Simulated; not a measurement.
# K2Sn2As2, r2SCAN: a self-consistent calculation at fixed positions

Program: an electronic-structure code (development build), plane waves with its own PAW datasets. The cell is strained, with displaced atoms. It was generated, and needn't be a real material.

## Input

Lengths are in Å, energies in eV and positions fractional. Keys for the starting density, mixing and convergence are left out.

```yaml
crystal:
  lattice:
    - [4.044598, -0.007516, -0.042381]
    - [-2.028809, 3.590686, 0.041941]
    - [-0.132411, 0.07486, 12.918715]
  atoms:
    - { symbol: K, position: [0.351173, 0.682252, 0.003796] }
    - { symbol: K, position: [0.699176, 0.37493, 0.483082] }
    - { symbol: Sn, position: [0.039348, 0.01977, 0.281353] }
    - { symbol: Sn, position: [0.014362, 0.003203, 0.778573] }
    - { symbol: As, position: [0.381967, 0.71642, 0.688349] }
    - { symbol: As, position: [0.613584, 0.303823, 0.186086] }
kpoints:
  mp_grid: { grid: [5, 5, 2], shift: [0.5, 0.5, 0.0] }
magnetization:
  spin_polarized: false
scf:
  occupations: { method: methfessel_paxton, width: 0.0798 }
  lower_state_search: "off"
hamiltonian:
  pseudopotentials: { kind: paw }
  xc: r2scan
basis:
  ecutwfc: 500
```

## Result

- Free energy: -24893.5815 eV per cell, -4148.9303 eV per atom (its zero depends on the PAW datasets)
- Energy extrapolated to zero smearing: -24893.5815 eV per cell
- Valence electrons: 76
- k-points at the start of the run: 26
- Spin: not polarised

Electrons near each atom are the smooth valence density's integral over a sphere (radii in Å: K 1.40, Sn 1.40, As 1.40). The spheres may overlap, only waves up to 11 Å⁻¹ are summed, and the values aren't ionic charges.

| Atom | Electrons |
|---|---|
| K 1 | 7.84 |
| K 2 | 7.84 |
| Sn 3 | 12.33 |
| Sn 4 | 12.30 |
| As 5 | 14.17 |
| As 6 | 14.21 |

Long-wave Fourier components of the smooth valence density, as the integral over the cell of the density times exp(-iG·r), in electrons:

| h k l | d, Å | Re | Im |
|---|---|---|---|
| 0 0 1 | 12.916 | 0.01 | -0.97 |
| 0 0 2 | 6.458 | -26.8 | -9.12 |
| 0 0 3 | 4.305 | 0.56 | -3.21 |
| 0 1 0 | 3.587 | 6.17 | 0.22 |
| 1 -1 0 | 3.528 | 3.40 | -2.66 |
| 1 0 0 | 3.518 | -3.63 | -2.49 |
| 0 1 1 | 3.466 | -19.9 | 2.94 |
| 0 1 -1 | 3.446 | 21.7 | -0.69 |
| 1 -1 -1 | 3.424 | 19.3 | 3.43 |
| 1 0 -1 | 3.405 | -14.5 | -4.58 |
| 1 0 1 | 3.383 | 10.7 | -3.20 |
| 1 -1 1 | 3.383 | -18.8 | 1.34 |
| 0 0 4 | 3.229 | 22.2 | 10.8 |
| 0 1 2 | 3.151 | -16.0 | 11.6 |

This state isn't known to be the ground state.
